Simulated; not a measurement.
# In4P4Li2, PBE: a self-consistent calculation at fixed positions

Program: an electronic-structure code (development build), plane waves with its own PAW datasets. The cell is a known structure type with other elements put in, then strained and with its atoms displaced. It was generated, and needn't be a real material.

## Input

Lengths are in Å, energies in eV and positions fractional. Keys for the starting density, mixing and convergence are left out.

```yaml
crystal:
  lattice:
    - [3.794838, -0.000832, -0.000163]
    - [-1.89814, 3.286181, -0.001171]
    - [-0.000698, -0.006182, 16.213091]
  atoms:
    - { symbol: In, position: [0.339464, 0.660596, 0.173992] }
    - { symbol: In, position: [0.693782, 0.353386, 0.672758] }
    - { symbol: In, position: [0.349365, 0.667088, 0.337078] }
    - { symbol: In, position: [0.657842, 0.3223, 0.827765] }
    - { symbol: P, position: [0.330021, 0.668548, 0.600063] }
    - { symbol: P, position: [0.669809, 0.333983, 0.102585] }
    - { symbol: P, position: [0.331876, 0.663152, 0.896608] }
    - { symbol: P, position: [0.675524, 0.340683, 0.39439] }
    - { symbol: Li, position: [0.01988, 0.016805, 0.000634] }
    - { symbol: Li, position: [0.016833, 0.012204, 0.500072] }
kpoints:
  mp_grid: { grid: [6, 6, 2], shift: [0.0, 0.0, 0.0] }
magnetization:
  spin_polarized: false
scf:
  occupations: { method: fermi_dirac }
  lower_state_search: "off"
hamiltonian:
  pseudopotentials: { kind: paw }
  xc: pbe
basis:
  ecutwfc: 420
```

## Result

- Free energy: -25823.8674 eV per cell, -2582.3867 eV per atom (its zero depends on the PAW datasets)
- Energy extrapolated to zero smearing: -25823.8052 eV per cell
- Valence electrons: 78
- k-points at the start of the run: 40
- Spin: not polarised

Electrons near each atom are the smooth valence density's integral over a sphere (radii in Å: In 1.40, P 1.39, Li 1.40). The spheres may overlap, only waves up to 11 Å⁻¹ are summed, and the values aren't ionic charges.

| Atom | Electrons |
|---|---|
| In 1 | 11.72 |
| In 2 | 11.76 |
| In 3 | 11.87 |
| In 4 | 11.80 |
| P 5 | 4.61 |
| P 6 | 4.61 |
| P 7 | 4.64 |
| P 8 | 4.80 |
| Li 9 | 2.59 |
| Li 10 | 2.60 |

Long-wave Fourier components of the smooth valence density, as its integral over the cell times exp(-iG·r), in electrons:

| h k l | d, Å | Re | Im |
|---|---|---|---|
| 0 0 1 | 16.213 | -0.73 | 0.20 |
| 0 0 2 | 8.107 | -15.4 | 0.96 |
| 0 0 3 | 5.404 | 0.04 | -1.52 |
| 0 0 4 | 4.053 | -21.0 | 0.78 |
| 1 -1 0 | 3.287 | -16.2 | 0.79 |
| 0 1 0 | 3.286 | -17.7 | -0.17 |
| 1 0 0 | 3.286 | -16.9 | 0.56 |
| 0 0 5 | 3.243 | 2.21 | 1.33 |
| 1 -1 1 | 3.221 | 20.6 | -2.02 |
| 1 -1 -1 | 3.221 | -20.1 | 1.00 |
| 0 1 -1 | 3.221 | -18.9 | -0.92 |
| 1 0 -1 | 3.220 | 19.3 | -1.56 |
| 1 0 1 | 3.220 | -20.0 | 1.32 |
| 0 1 1 | 3.220 | 20.3 | -1.18 |

This state isn't known to be the ground state.
